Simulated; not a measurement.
# Sn4P4, r2SCAN: a self-consistent calculation at fixed positions

Program: an electronic-structure code (development build), plane waves with its own PAW datasets. The cell is a crystal's, with a point defect. It was generated, and needn't be a real material. It carries a charge of -1 e.

## Input

Lengths are in Å, energies in eV and positions fractional. Keys for the starting density, mixing and convergence are left out.

```yaml
crystal:
  lattice:
    - [2.088742, 1.94966, 3.082056]
    - [5.853915, -1.815806, -2.903159]
    - [2.016441, 5.964036, -3.109525]
  atoms:
    - { symbol: Sn, position: [0.962182, 0.976497, 0.031169] }
    - { symbol: Sn, position: [0.451655, 0.503371, 0.023986] }
    - { symbol: P, position: [0.756161, 0.247962, 0.496624] }
    - { symbol: Sn, position: [0.278488, 0.752494, 0.503624] }
    - { symbol: P, position: [0.284084, 0.14478, 0.286872] }
    - { symbol: Sn, position: [0.808581, 0.643452, 0.277383] }
    - { symbol: P, position: [0.036011, 0.3869, 0.785266] }
    - { symbol: P, position: [0.528602, 0.898845, 0.792809] }
kpoints:
  mp_grid: { grid: [5, 3, 3], shift: [0.5, 0.0, 0.0] }
magnetization:
  spin_polarized: false
scf:
  occupations: { method: fermi_dirac }
  lower_state_search: "off"
hamiltonian:
  pseudopotentials: { kind: paw }
  xc: r2scan
total_charge: -1
basis:
  ecutwfc: 500
```

## Result

- Free energy: -27179.3249 eV per cell, -3397.4156 eV per atom (its zero depends on the PAW datasets)
- Energy extrapolated to zero smearing: -27179.2812 eV per cell
- Valence electrons: 77
- k-points at the start of the run: 23
- Spin: not polarised

Electrons near each atom are the smooth valence density's integral over a sphere (radii in Å: Sn 1.40, P 1.39). The spheres may overlap, only waves up to 11 Å⁻¹ are summed, and the values aren't ionic charges.

| Atom | Electrons |
|---|---|
| Sn 1 | 12.32 |
| Sn 2 | 12.24 |
| P 3 | 4.12 |
| Sn 4 | 12.30 |
| P 5 | 4.33 |
| Sn 6 | 12.59 |
| P 7 | 4.24 |
| P 8 | 4.35 |

Long-wave Fourier components of the smooth valence density, as the integral over the cell of the density times exp(-iG·r), in electrons:

| h k l | d, Å | Re | Im |
|---|---|---|---|
| 0 0 1 | 6.699 | 6.77 | -12.1 |
| 0 1 0 | 6.620 | -4.83 | 16.4 |
| 0 1 1 | 5.321 | 6.80 | -2.28 |
| 0 1 -1 | 4.269 | -5.55 | -10.7 |
| 1 0 0 | 4.101 | 1.51 | -1.23 |
| 1 0 1 | 3.898 | 8.06 | 1.96 |
| 1 -1 0 | 3.577 | 9.76 | -0.78 |
| 1 1 1 | 3.471 | 6.19 | 11.6 |
| 1 1 0 | 3.402 | 13.2 | -1.64 |
| 0 0 2 | 3.349 | 13.4 | -0.26 |
| 0 2 0 | 3.310 | 4.68 | -4.11 |
| 0 1 2 | 3.290 | 3.15 | 1.43 |
| 0 2 1 | 3.262 | 14.3 | 5.08 |
| 1 -1 1 | 3.257 | 14.0 | -6.88 |

This state isn't known to be the ground state.
